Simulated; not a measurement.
# Sm2Os4, PBE: a self-consistent calculation at fixed positions

Program: an electronic-structure code (development build), plane waves with its own PAW datasets. The cell is a known structure type with other elements put in, at an estimated volume. It was generated, and needn't be a real material.

## Input

Lengths are in Å, energies in eV and positions fractional. Keys for the starting density, mixing and convergence are left out.

```yaml
crystal:
  lattice:
    - [0.0, 4.027756, 4.027756]
    - [4.027756, 0.0, 4.027756]
    - [4.027756, 4.027756, 0.0]
  atoms:
    - { symbol: Sm, position: [0.0, 0.0, 0.0] }
    - { symbol: Sm, position: [0.25, 0.25, 0.25] }
    - { symbol: Os, position: [0.625, 0.625, 0.625] }
    - { symbol: Os, position: [0.125, 0.625, 0.625] }
    - { symbol: Os, position: [0.625, 0.625, 0.125] }
    - { symbol: Os, position: [0.625, 0.125, 0.625] }
kpoints:
  mp_grid: { grid: [4, 4, 4], shift: [0.0, 0.0, 0.0] }
magnetization:
  spin_polarized: false
scf:
  occupations: { method: fermi_dirac, width: 0.0704 }
  lower_state_search: "off"
hamiltonian:
  pseudopotentials: { kind: paw }
  xc: pbe
basis:
  ecutwfc: 420
```

## Result

- Free energy: -62017.3334 eV per cell, -10336.2222 eV per atom (its zero depends on the PAW datasets)
- Energy extrapolated to zero smearing: -62016.9055 eV per cell
- Valence electrons: 96
- k-points at the start of the run: 8
- Spin: not polarised

Electrons near each atom are the smooth valence density's integral over a sphere (radii in Å: Sm 1.40, Os 1.40). The spheres may overlap, only waves up to 11 Å⁻¹ are summed, and the values aren't ionic charges.

| Atom | Electrons |
|---|---|
| Sm 1 | 13.66 |
| Sm 2 | 13.66 |
| Os 3 | 14.57 |
| Os 4 | 14.57 |
| Os 5 | 14.57 |
| Os 6 | 14.57 |

Long-wave Fourier components of the smooth valence density, as the integral over the cell of the density times exp(-iG·r), in electrons:

| h k l | d, Å | Re | Im |
|---|---|---|---|
| 0 0 1 | 4.651 | -5.68 | 5.68 |
| 0 1 0 | 4.651 | -5.68 | 5.68 |
| 1 0 0 | 4.651 | -5.68 | 5.68 |
| 1 1 1 | 4.651 | -5.68 | -5.68 |
| 0 1 -1 | 2.848 | 16.2 | 0.00 |
| 1 0 -1 | 2.848 | 16.2 | 0.00 |
| 1 1 2 | 2.848 | 16.2 | 0.00 |
| 1 2 1 | 2.848 | 16.2 | 0.00 |
| 1 -1 0 | 2.848 | 16.2 | 0.00 |
| 2 1 1 | 2.848 | 16.2 | 0.00 |
| 0 1 2 | 2.429 | 16.7 | 16.7 |
| 0 2 1 | 2.429 | 16.7 | 16.7 |
| 1 0 2 | 2.429 | 16.7 | 16.7 |
| 1 1 -1 | 2.429 | 16.7 | -16.7 |

This state isn't known to be the ground state. Spin polarisation was switched off, and a magnetic state may lie much lower.
